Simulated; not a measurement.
# TaS2Ag, PBE0: a self-consistent calculation at fixed positions

Program: an electronic-structure code (development build), plane waves with its own PAW datasets. The cell is a known structure type with other elements put in, then strained and with its atoms displaced. It was generated, and needn't be a real material.

## Input

Lengths are in Å, energies in eV and positions fractional. Keys for the starting density, mixing and convergence are left out.

```yaml
crystal:
  lattice:
    - [3.284561, -0.014795, -0.01711]
    - [-1.655093, 2.759152, 0.045175]
    - [-0.046505, 0.114932, 8.894084]
  atoms:
    - { symbol: Ta, position: [0.327887, 0.649185, 0.500359] }
    - { symbol: S, position: [0.987839, 0.003907, 0.309242] }
    - { symbol: S, position: [0.992508, 0.007594, 0.686524] }
    - { symbol: Ag, position: [0.983509, 0.003023, 0.998368] }
kpoints:
  mp_grid: { grid: [5, 5, 1], shift: [0, 0, 0] }
magnetization:
  spin_polarized: false
scf:
  occupations: { method: cold, width: 0.0149 }
hamiltonian:
  pseudopotentials: { kind: paw }
  xc: pbe0
basis:
  ecutwfc: 420
```

## Result

The hybrid ran on the mesh above. Its free energy and density were then corrected to a 6×6×2 mesh, by adding the change that a PBE run showed between the two meshes.

- Free energy: -19331.7949 eV per cell, -4832.9487 eV per atom (its zero depends on the PAW datasets)
- Valence electrons: 44
- k-points at the start of the run: 13
- Spin: not polarised

Electrons near each atom are the smooth valence density's integral over a sphere (radii in Å: Ta 1.40, S 1.32, Ag 1.40). The spheres may overlap, only waves up to 11 Å⁻¹ are summed, and the values aren't ionic charges.

| Atom | Electrons |
|---|---|
| Ta 1 | 11.27 |
| S 2 | 5.46 |
| S 3 | 5.50 |
| Ag 4 | 17.84 |

Long-wave Fourier components of the smooth valence density, as its integral over the cell times exp(-iG·r), in electrons:

| h k l | d, Å | Re | Im |
|---|---|---|---|
| 0 0 1 | 8.891 | 2.00 | 0.15 |
| 0 0 2 | 4.446 | 18.7 | 0.12 |
| 0 0 3 | 2.964 | 10.9 | 0.63 |
| 1 -1 0 | 2.831 | 14.1 | 7.38 |
| 1 0 0 | 2.809 | 13.8 | -3.74 |
| 0 1 0 | 2.751 | 12.8 | 4.27 |
| 1 -1 -1 | 2.715 | 12.5 | -3.96 |
| 1 0 1 | 2.682 | 12.7 | 6.14 |
| 1 -1 1 | 2.681 | 12.3 | -3.68 |
| 1 0 -1 | 2.675 | 12.5 | 5.92 |
| 0 1 1 | 2.648 | 13.2 | -4.47 |
| 0 1 -1 | 2.609 | 13.0 | -4.55 |
| 1 -1 -2 | 2.413 | 6.11 | 5.20 |
| 1 0 2 | 2.380 | 5.87 | -3.01 |

This state isn't known to be the ground state.
